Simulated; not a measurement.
# TiO3Y, PBE +U: a self-consistent calculation at fixed positions

Program: an electronic-structure code (development build), plane waves with its own PAW datasets. The cell is a known structure type with other elements put in, at an estimated volume. It was generated, and needn't be a real material.

## Input

Lengths are in Å, energies in eV and positions fractional. Keys for the starting density, mixing and convergence are left out.

```yaml
crystal:
  lattice:
    - [4.01231195, 0.0, 0.0]
    - [0.0, 4.01231195, 0.0]
    - [0.0, 0.0, 4.01231195]
  atoms:
    - { symbol: Ti, position: [0.0, 0.0, 0.0], spin: 1.0 }
    - { symbol: O, position: [0.5, 0.0, 0.0] }
    - { symbol: O, position: [0.0, 0.5, 0.0] }
    - { symbol: O, position: [0.0, 0.0, 0.5] }
    - { symbol: "Y", position: [0.5, 0.5, 0.5] }
kpoints:
  mp_grid: { grid: [5, 5, 5], shift: [0.0, 0.0, 0.0] }
magnetization:
  spin_polarized: true
scf:
  occupations: { method: fermi_dirac, width: 0.0227 }
  lower_state_search: "off"
hamiltonian:
  pseudopotentials: { kind: paw }
  xc: pbe
  hubbard:
    projectors: all-electron-ortho-atomic
    sites: [{ species: Ti, l: d, u_eff: 2.18 }]
basis:
  ecutwfc: 420
```

## Result

- Free energy: -8055.7208 eV per cell, -1611.1442 eV per atom (its zero depends on the PAW datasets)
- Energy extrapolated to zero smearing: -8055.7194 eV per cell
- Valence electrons: 41
- k-points at the start of the run: 10
- Spin: collinear
- Total spin moment of the cell: about 0.9 μB

Electrons near each atom are the smooth valence density's integral over a sphere (radii in Å: Ti 1.40, O 0.95, Y 1.40). The spheres may overlap, only waves up to 11 Å⁻¹ are summed, and the values aren't ionic charges. The spin moments are the program's own, from other spheres that don't overlap.

| Atom | Electrons | Spin moment, μB |
|---|---|---|
| Ti 1 | 11.73 | 0.50 |
| O 2 | 5.68 | -0.03 |
| O 3 | 5.68 | -0.03 |
| O 4 | 5.68 | -0.03 |
| Y 5 | 8.57 | 0.11 |

Eigenvalues of the Hubbard occupation matrices (spin up; spin down):

- Ti 1 3d: 0.25 0.25 0.36 0.36 0.36; 0.12 0.12 0.12 0.24 0.24

Long-wave Fourier components of the smooth valence density, as the integral over the cell of the density times exp(-iG·r), in electrons:

| h k l | d, Å | Re | Im |
|---|---|---|---|
| 0 0 1 | 4.012 | 7.14 | 0.00 |
| 0 1 0 | 4.012 | 7.14 | 0.00 |
| 1 0 0 | 4.012 | 7.14 | 0.00 |
| 0 1 1 | 2.837 | 7.40 | 0.00 |
| 0 1 -1 | 2.837 | 7.40 | 0.00 |
| 1 0 1 | 2.837 | 7.40 | 0.00 |
| 1 0 -1 | 2.837 | 7.40 | 0.00 |
| 1 1 0 | 2.837 | 7.40 | 0.00 |
| 1 -1 0 | 2.837 | 7.40 | 0.00 |
| 1 1 1 | 2.317 | -8.88 | 0.00 |
| 1 1 -1 | 2.317 | -8.88 | 0.00 |
| 1 -1 1 | 2.317 | -8.88 | 0.00 |
| 1 -1 -1 | 2.317 | -8.88 | 0.00 |
| 0 0 2 | 2.006 | 16.8 | 0.00 |

This state isn't known to be the ground state.
